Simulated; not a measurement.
# CeSn2Cr2, r2SCAN with spin-orbit coupling: a self-consistent calculation at fixed positions

Program: an electronic-structure code (development build), plane waves with its own PAW datasets. The cell is a known structure type with other elements put in, at an estimated volume. It was generated, and needn't be a real material.

## Input

Lengths are in Å, energies in eV and positions fractional. Keys for the starting density, mixing and convergence are left out.

```yaml
crystal:
  lattice:
    - [0.0, 4.413454, 0.0]
    - [4.413454, 0.0, 0.0]
    - [2.206727, 2.206727, -5.044232]
  atoms:
    - { symbol: Ce, position: [0.0, 0.0, 0.0], spin: 1, spin_axis: [0.37203, 0.37203, -0.8504] }
    - { symbol: Sn, position: [0.371, 0.371, 0.258] }
    - { symbol: Sn, position: [0.629, 0.629, 0.742] }
    - { symbol: Cr, position: [0.75, 0.25, 0.5], spin: -3, spin_axis: [0.37203, 0.37203, -0.8504] }
    - { symbol: Cr, position: [0.25, 0.75, 0.5], spin: 3, spin_axis: [0.37203, 0.37203, -0.8504] }
kpoints:
  mp_grid: { grid: [5, 5, 4], shift: [0.0, 0.0, 0.0] }
magnetization:
  noncollinear: true
  spin_orbit: true
scf:
  occupations: { method: gaussian, width: 0.2332 }
hamiltonian:
  pseudopotentials: { kind: paw_fr }
  xc: r2scan
basis:
  ecutwfc: 500
```

## Result

- Free energy: -25395.3814 eV per cell, -5079.0763 eV per atom (its zero depends on the PAW datasets)
- Energy extrapolated to zero smearing: -25395.3300 eV per cell
- Valence electrons: 68
- k-points at the start of the run: 60
- Spin: spinor wavefunctions
- Total spin moment of the cell: about (0.2, 0.2, -0.5) μB

Electrons near each atom are the smooth valence density's integral over a sphere (radii in Å: Ce 1.40, Sn 1.40, Cr 1.40). The spheres may overlap, only waves up to 11 Å⁻¹ are summed, and the values aren't ionic charges. The spin moments are the program's own, under a smooth weight round each atom that overlaps its neighbours', so an atom can show some of a neighbour's spin and they needn't add up to the total.

| Atom | Electrons | Spin moment (x, y, z), μB |
|---|---|---|
| Ce 1 | 9.30 | 0.23, 0.23, -0.53 |
| Sn 2 | 12.80 | 0.00, 0.00, 0.01 |
| Sn 3 | 12.80 | 0.00, 0.00, 0.01 |
| Cr 4 | 13.52 | -1.14, -1.14, 2.60 |
| Cr 5 | 13.52 | 1.12, 1.12, -2.55 |

Long-wave Fourier components of the smooth valence density, as its integral over the cell times exp(-iG·r), in electrons:

| h k l | d, Å | Re | Im |
|---|---|---|---|
| 0 0 1 | 5.044 | -16.9 | 0.00 |
| 0 1 0 | 4.043 | -7.21 | 0.00 |
| 0 1 1 | 4.043 | -7.21 | 0.00 |
| 1 0 0 | 4.043 | -7.21 | 0.00 |
| 1 0 1 | 4.043 | -7.21 | 0.00 |
| 1 1 1 | 3.121 | 2.38 | 0.00 |
| 1 -1 0 | 3.121 | 2.39 | 0.00 |
| 0 1 2 | 2.675 | 14.8 | 0.00 |
| 0 1 -1 | 2.675 | 14.8 | 0.00 |
| 1 0 2 | 2.675 | 14.8 | 0.00 |
| 1 0 -1 | 2.675 | 14.8 | 0.00 |
| 1 1 0 | 2.654 | 20.0 | 0.00 |
| 1 1 2 | 2.654 | 20.0 | 0.00 |
| 1 -1 1 | 2.654 | 20.0 | 0.00 |

This state isn't known to be the ground state. An open f shell has many self-consistent states, and a run often ends in a higher one.
